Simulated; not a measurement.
# S3, r2SCAN: a self-consistent calculation at fixed positions

Program: an electronic-structure code (development build), plane waves with its own PAW datasets. The cell is a known structure type with other elements put in, then strained and with its atoms displaced. It was generated, and needn't be a real material.

## Input

Lengths are in Å, energies in eV and positions fractional. Keys for the starting density, mixing and convergence are left out.

```yaml
crystal:
  lattice:
    - [4.055776, -0.001779, 0.012297]
    - [-2.029424, 3.486587, -0.008081]
    - [0.013976, -0.002535, 4.624794]
  atoms:
    - { symbol: S, position: [0.263106, 0.04909, 0.176782] }
    - { symbol: S, position: [0.995321, 0.192793, 0.813571] }
    - { symbol: S, position: [0.830192, 0.822712, 0.520612] }
kpoints:
  mp_grid: { grid: [5, 5, 4], shift: [0.5, 0.5, 0.0] }
magnetization:
  spin_polarized: false
scf:
  occupations: { method: methfessel_paxton, width: 0.0337 }
  lower_state_search: "off"
hamiltonian:
  pseudopotentials: { kind: paw }
  xc: r2scan
basis:
  ecutwfc: 500
```

## Result

- Free energy: -2716.7706 eV per cell, -905.5902 eV per atom (its zero depends on the PAW datasets)
- Energy extrapolated to zero smearing: -2716.7706 eV per cell
- Valence electrons: 18
- k-points at the start of the run: 51
- Spin: not polarised

Electrons near each atom are the smooth valence density's integral over a sphere (radii in Å: S 1.32). The spheres may overlap, only waves up to 11 Å⁻¹ are summed, and the values aren't ionic charges.

| Atom | Electrons |
|---|---|
| S 1 | 5.26 |
| S 2 | 5.62 |
| S 3 | 5.65 |

Long-wave Fourier components of the smooth valence density, as its integral over the cell times exp(-iG·r), in electrons:

| h k l | d, Å | Re | Im |
|---|---|---|---|
| 0 0 1 | 4.625 | -0.63 | 0.60 |
| 1 -1 0 | 3.507 | 4.84 | -0.21 |
| 1 0 0 | 3.504 | 4.37 | -0.32 |
| 0 1 0 | 3.486 | 5.42 | -1.04 |
| 1 -1 1 | 2.802 | -5.69 | 0.43 |
| 1 0 1 | 2.799 | -2.62 | -0.46 |
| 1 0 -1 | 2.787 | 2.06 | -5.29 |
| 1 -1 -1 | 2.787 | 2.07 | -0.57 |
| 0 1 -1 | 2.785 | -0.72 | -1.95 |
| 0 1 1 | 2.782 | 1.33 | -4.01 |
| 0 0 2 | 2.312 | -0.52 | -0.54 |
| 2 -1 0 | 2.028 | -0.23 | 1.34 |
| 1 -2 0 | 2.017 | 0.06 | -0.70 |
| 1 1 0 | 2.015 | -0.41 | -0.65 |

This state isn't known to be the ground state.
